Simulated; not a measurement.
# O8Mg2Na4Si2, r2SCAN: a self-consistent calculation at fixed positions

Program: an electronic-structure code (development build), plane waves with its own PAW datasets. The cell is a slab in vacuum. It was generated, and needn't be a real material.

## Input

Lengths are in Å, energies in eV and positions fractional. Keys for the starting density, mixing and convergence are left out.

```yaml
crystal:
  lattice:
    - [6.998355, 0.0, 0.0]
    - [-0.080407, 5.52037, 0.0]
    - [0.0, 0.0, 14.5058]
  atoms:
    - { symbol: O, position: [0.716978, 0.589538, 0.27372] }
    - { symbol: O, position: [0.215524, 0.382115, 0.095826] }
    - { symbol: O, position: [0.270045, 0.696634, 0.231203] }
    - { symbol: O, position: [0.781523, 0.281098, 0.060629] }
    - { symbol: Mg, position: [0.997826, 0.173857, 0.122082] }
    - { symbol: Mg, position: [0.50589, 0.788986, 0.299058] }
    - { symbol: O, position: [0.940402, 0.208005, 0.244633] }
    - { symbol: O, position: [0.435919, 0.785794, 0.068904] }
    - { symbol: O, position: [0.541245, 0.140412, 0.271046] }
    - { symbol: O, position: [0.06102, 0.835228, 0.098118] }
    - { symbol: Na, position: [0.487933, 0.183216, 0.113569] }
    - { symbol: Na, position: [0.997538, 0.805713, 0.29196] }
    - { symbol: Na, position: [0.760746, 0.661856, 0.117082] }
    - { symbol: Na, position: [0.256582, 0.306173, 0.294952] }
    - { symbol: Si, position: [0.236092, 0.660459, 0.120783] }
    - { symbol: Si, position: [0.748122, 0.283223, 0.294151] }
kpoints:
  mp_grid: { grid: [3, 3, 1], shift: [0.5, 0.0, 0.0] }
magnetization:
  spin_polarized: false
scf:
  occupations: { method: fermi_dirac }
  lower_state_search: "off"
hamiltonian:
  pseudopotentials: { kind: paw }
  xc: r2scan
basis:
  ecutwfc: 500
```

## Result

- Free energy: -15644.3457 eV per cell, -977.7716 eV per atom (its zero depends on the PAW datasets)
- Energy extrapolated to zero smearing: -15644.1745 eV per cell
- Valence electrons: 112
- k-points at the start of the run: 5
- Spin: not polarised

Electrons near each atom are the smooth valence density's integral over a sphere (radii in Å: O 0.95, Mg 1.40, Na 1.40, Si 1.40). The spheres may overlap, only waves up to 11 Å⁻¹ are summed, and the values aren't ionic charges.

| Atom | Electrons |
|---|---|
| O 1 | 5.80 |
| O 2 | 5.89 |
| O 3 | 5.88 |
| O 4 | 5.52 |
| Mg 5 | 10.33 |
| Mg 6 | 9.54 |
| O 7 | 5.90 |
| O 8 | 5.65 |
| O 9 | 5.81 |
| O 10 | 5.87 |
| Na 11 | 8.47 |
| Na 12 | 8.41 |
| Na 13 | 8.40 |
| Na 14 | 8.35 |
| Si 15 | 7.23 |
| Si 16 | 5.71 |

Long-wave Fourier components of the smooth valence density, as its integral over the cell times exp(-iG·r), in electrons:

| h k l | d, Å | Re | Im |
|---|---|---|---|
| 0 0 1 | 14.506 | 34.7 | -85.9 |
| 0 0 2 | 7.253 | -32.2 | -31.4 |
| 1 0 0 | 6.998 | 0.83 | -0.71 |
| 1 0 1 | 6.303 | 2.84 | -0.51 |
| 1 0 -1 | 6.303 | 5.28 | 0.37 |
| 0 1 0 | 5.520 | 0.46 | -0.76 |
| 0 1 1 | 5.159 | 0.91 | -5.28 |
| 0 1 -1 | 5.159 | -0.98 | -4.28 |
| 1 0 2 | 5.036 | 0.42 | -5.64 |
| 1 0 -2 | 5.036 | 1.75 | 9.04 |
| 0 0 3 | 4.835 | 6.84 | -3.69 |
| 0 1 2 | 4.393 | -6.96 | -4.53 |
| 0 1 -2 | 4.393 | 6.48 | -4.13 |
| 1 -1 0 | 4.365 | 0.56 | 3.83 |

This state isn't known to be the ground state.
